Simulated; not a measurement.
# N2Co2Ca6, r2SCAN: a self-consistent calculation at fixed positions

Program: an electronic-structure code (development build), plane waves with its own PAW datasets. The cell is a known structure type with other elements put in, at an estimated volume. It was generated, and needn't be a real material.

## Input

Lengths are in Å, energies in eV and positions fractional. Keys for the starting density, mixing and convergence are left out.

```yaml
crystal:
  lattice:
    - [4.71813949, 0.0, 0.0]
    - [0.0, 4.71813949, 0.0]
    - [0.0, 0.0, 9.43627899]
  atoms:
    - { symbol: "N", position: [0.0, 0.0, 0.0] }
    - { symbol: "N", position: [0.0, 0.0, 0.5] }
    - { symbol: Co, position: [0.5, 0.5, 0.25], spin: 3.0 }
    - { symbol: Co, position: [0.5, 0.5, 0.75], spin: 3.0 }
    - { symbol: Ca, position: [0.0, 0.5, 0.25] }
    - { symbol: Ca, position: [0.0, 0.5, 0.75] }
    - { symbol: Ca, position: [0.5, 0.0, 0.25] }
    - { symbol: Ca, position: [0.5, 0.0, 0.75] }
    - { symbol: Ca, position: [0.5, 0.5, 0.0] }
    - { symbol: Ca, position: [0.5, 0.5, 0.5] }
kpoints:
  mp_grid: { grid: [4, 4, 2], shift: [0.5, 0.5, 0.5] }
magnetization:
  spin_polarized: true
scf:
  occupations: { method: fermi_dirac }
hamiltonian:
  pseudopotentials: { kind: paw }
  xc: r2scan
basis:
  ecutwfc: 500
```

## Result

- Free energy: -21952.3928 eV per cell, -2195.2393 eV per atom (its zero depends on the PAW datasets)
- Energy extrapolated to zero smearing: -21952.3808 eV per cell
- Valence electrons: 104
- k-points at the start of the run: 3
- Spin: collinear, with every site's spin moment under 0.01 μB

Electrons near each atom are the smooth valence density's integral over a sphere (radii in Å: N 1.02, Co 1.39, Ca 1.40). The spheres may overlap, only waves up to 11 Å⁻¹ are summed, and the values aren't ionic charges.

| Atom | Electrons |
|---|---|
| N 1 | 4.33 |
| N 2 | 4.33 |
| Co 3 | 17.37 |
| Co 4 | 17.37 |
| Ca 5 | 8.76 |
| Ca 6 | 8.76 |
| Ca 7 | 8.76 |
| Ca 8 | 8.76 |
| Ca 9 | 8.76 |
| Ca 10 | 8.76 |

Long-wave Fourier components of the smooth valence density, as its integral over the cell times exp(-iG·r), in electrons:

| h k l | d, Å | Re | Im |
|---|---|---|---|
| 0 0 2 | 4.718 | -36.4 | 0.00 |
| 0 1 0 | 4.718 | -36.4 | 0.00 |
| 1 0 0 | 4.718 | -36.4 | 0.00 |
| 0 1 2 | 3.336 | 22.5 | 0.00 |
| 0 1 -2 | 3.336 | 22.5 | 0.00 |
| 1 0 2 | 3.336 | 22.5 | 0.00 |
| 1 0 -2 | 3.336 | 22.5 | 0.00 |
| 1 1 0 | 3.336 | 22.5 | 0.00 |
| 1 -1 0 | 3.336 | 22.5 | 0.00 |
| 1 1 2 | 2.724 | 13.0 | 0.00 |
| 1 1 -2 | 2.724 | 13.0 | 0.00 |
| 1 -1 2 | 2.724 | 13.0 | 0.00 |
| 1 -1 -2 | 2.724 | 13.0 | 0.00 |
| 0 0 4 | 2.359 | 53.8 | 0.00 |

This state isn't known to be the ground state.
